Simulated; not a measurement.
# SnGeK4Au7, r2SCAN: a self-consistent calculation at fixed positions

Program: an electronic-structure code (development build), plane waves with its own PAW datasets. The cell is a crystal's, with a point defect. It was generated, and needn't be a real material.

## Input

Lengths are in Å, energies in eV and positions fractional. Keys for the starting density, mixing and convergence are left out.

```yaml
crystal:
  lattice:
    - [6.776092, 0.032063, -0.024938]
    - [-3.360279, 5.803173, -0.009337]
    - [-3.414346, 1.887804, 9.582262]
  atoms:
    - { symbol: Sn, position: [0.437908, 0.542022, 0.352645] }
    - { symbol: Ge, position: [0.514954, 0.439299, 0.61794] }
    - { symbol: K, position: [0.847627, 0.217119, 0.46775] }
    - { symbol: K, position: [0.193291, 0.763068, 0.578552] }
    - { symbol: Au, position: [0.007831, 0.035509, 0.023497] }
    - { symbol: Au, position: [0.75825, 0.209012, 0.737304] }
    - { symbol: Au, position: [0.726647, 0.69503, 0.795693] }
    - { symbol: Au, position: [0.196942, 0.200741, 0.756159] }
    - { symbol: Au, position: [0.22132, 0.823917, 0.199565] }
    - { symbol: Au, position: [0.838443, 0.797758, 0.255342] }
    - { symbol: Au, position: [0.257425, 0.214418, 0.256375] }
    - { symbol: K, position: [0.679883, 0.298498, 0.020658] }
    - { symbol: K, position: [0.347823, 0.683245, 0.959842] }
kpoints:
  mp_grid: { grid: [3, 3, 2], shift: [0.0, 0.5, 0.0] }
magnetization:
  spin_polarized: false
scf:
  occupations: { method: gaussian, width: 0.0926 }
  lower_state_search: "off"
hamiltonian:
  pseudopotentials: { kind: paw }
  xc: r2scan
basis:
  ecutwfc: 500
```

## Result

- Free energy: -108657.9634 eV per cell, -8358.3049 eV per atom (its zero depends on the PAW datasets)
- Energy extrapolated to zero smearing: -108657.9530 eV per cell
- Valence electrons: 197
- k-points at the start of the run: 10
- Spin: not polarised

Electrons near each atom are the smooth valence density's integral over a sphere (radii in Å: Sn 1.40, Ge 1.40, K 1.40, Au 1.40). The spheres may overlap, only waves up to 11 Å⁻¹ are summed, and the values aren't ionic charges.

| Atom | Electrons |
|---|---|
| Sn 1 | 12.60 |
| Ge 2 | 13.06 |
| K 3 | 7.83 |
| K 4 | 7.81 |
| Au 5 | 17.93 |
| Au 6 | 17.81 |
| Au 7 | 17.81 |
| Au 8 | 17.80 |
| Au 9 | 17.97 |
| Au 10 | 17.88 |
| Au 11 | 18.08 |
| K 12 | 7.85 |
| K 13 | 7.82 |

Long-wave Fourier components of the smooth valence density, as its integral over the cell times exp(-iG·r), in electrons:

| h k l | d, Å | Re | Im |
|---|---|---|---|
| 0 0 1 | 9.577 | 9.62 | -0.72 |
| 1 0 0 | 5.749 | 7.38 | -5.79 |
| 1 -1 -1 | 5.718 | 15.2 | 5.04 |
| 0 1 0 | 5.711 | 9.69 | -7.14 |
| 1 0 -1 | 5.461 | 50.2 | 8.87 |
| 1 -1 0 | 5.399 | 51.0 | -8.36 |
| 0 1 1 | 5.379 | 51.9 | -5.27 |
| 0 0 2 | 4.788 | -52.5 | -6.93 |
| 0 1 -1 | 4.538 | -3.43 | 19.8 |
| 1 -1 -2 | 4.533 | -13.8 | -0.81 |
| 1 0 1 | 4.527 | -12.3 | -8.87 |
| 1 0 -2 | 4.130 | 12.7 | 9.53 |
| 1 -1 1 | 4.088 | -4.26 | -8.56 |
| 0 1 2 | 4.073 | -8.92 | -11.2 |

This state isn't known to be the ground state.
